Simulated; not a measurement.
# S4CdBe2, a composed functional: a self-consistent calculation at fixed positions

Program: an electronic-structure code (development build), plane waves with its own PAW datasets. The cell is a known structure type with other elements put in, at an estimated volume, with no exact symmetry. It was generated, and needn't be a real material.

## Input

Lengths are in Å, energies in eV and positions fractional. Keys for the starting density, mixing and convergence are left out.

```yaml
crystal:
  lattice:
    - [0.05220895, 5.36686971, 0.04735631]
    - [5.59264007, 0.05220895, -0.04855274]
    - [2.86745184, 2.66562123, -5.06127518]
  atoms:
    - { symbol: S, position: [0.348036, 0.37742, 0.732688] }
    - { symbol: S, position: [0.627221, 0.136125, 0.274249] }
    - { symbol: S, position: [0.886846, 0.866998, 0.742932] }
    - { symbol: S, position: [0.068896, 0.62599, 0.285172] }
    - { symbol: Cd, position: [0.479791, 0.488807, 0.016068] }
    - { symbol: Be, position: [0.722506, 0.21111, 0.525045] }
    - { symbol: Be, position: [0.981228, 0.006391, 0.002128] }
kpoints:
  mp_grid: { grid: [2, 2, 2], shift: [0, 0, 0] }
magnetization:
  spin_polarized: false
scf:
  occupations: { method: fermi_dirac }
hamiltonian:
  pseudopotentials: { kind: paw }
  xc: { exchange: pbe, correlation: pbe, exx: { coeff: 0.387 } }
basis:
  ecutwfc: 420
```

## Result

The hybrid ran on the mesh above. Its free energy and density were then corrected to a 4×4×4 mesh, by adding the change that a PBE run showed between the two meshes.

- Free energy: -12058.5810 eV per cell, -1722.6544 eV per atom (its zero depends on the PAW datasets)
- Valence electrons: 48
- k-points at the start of the run: 8
- Spin: not polarised

Electrons near each atom are the smooth valence density's integral over a sphere (radii in Å: S 1.32, Cd 1.40, Be 1.31). The spheres may overlap, only waves up to 11 Å⁻¹ are summed, and the values aren't ionic charges.

| Atom | Electrons |
|---|---|
| S 1 | 5.18 |
| S 2 | 5.36 |
| S 3 | 5.25 |
| S 4 | 5.13 |
| Cd 5 | 18.92 |
| Be 6 | 1.84 |
| Be 7 | 1.60 |

Long-wave Fourier components of the smooth valence density, as its integral over the cell times exp(-iG·r), in electrons:

| h k l | d, Å | Re | Im |
|---|---|---|---|
| 0 0 1 | 5.059 | 14.5 | -1.40 |
| 0 1 1 | 4.931 | -15.9 | 1.56 |
| 0 1 0 | 4.857 | -15.8 | -2.30 |
| 1 0 0 | 4.776 | -14.0 | -0.32 |
| 1 0 1 | 4.706 | -13.8 | -1.23 |
| 1 1 1 | 3.909 | 15.3 | -0.15 |
| 1 -1 0 | 3.834 | 15.4 | -0.21 |
| 1 1 0 | 3.094 | 13.3 | 13.6 |
| 1 -1 -1 | 3.093 | 16.3 | -8.14 |
| 1 1 2 | 3.093 | 14.6 | -10.6 |
| 1 -1 1 | 3.020 | 13.7 | 9.71 |
| 0 1 2 | 2.911 | -13.0 | 1.36 |
| 1 0 -1 | 2.879 | -13.5 | -3.24 |
| 0 1 -1 | 2.866 | -12.1 | -1.84 |

This state isn't known to be the ground state.
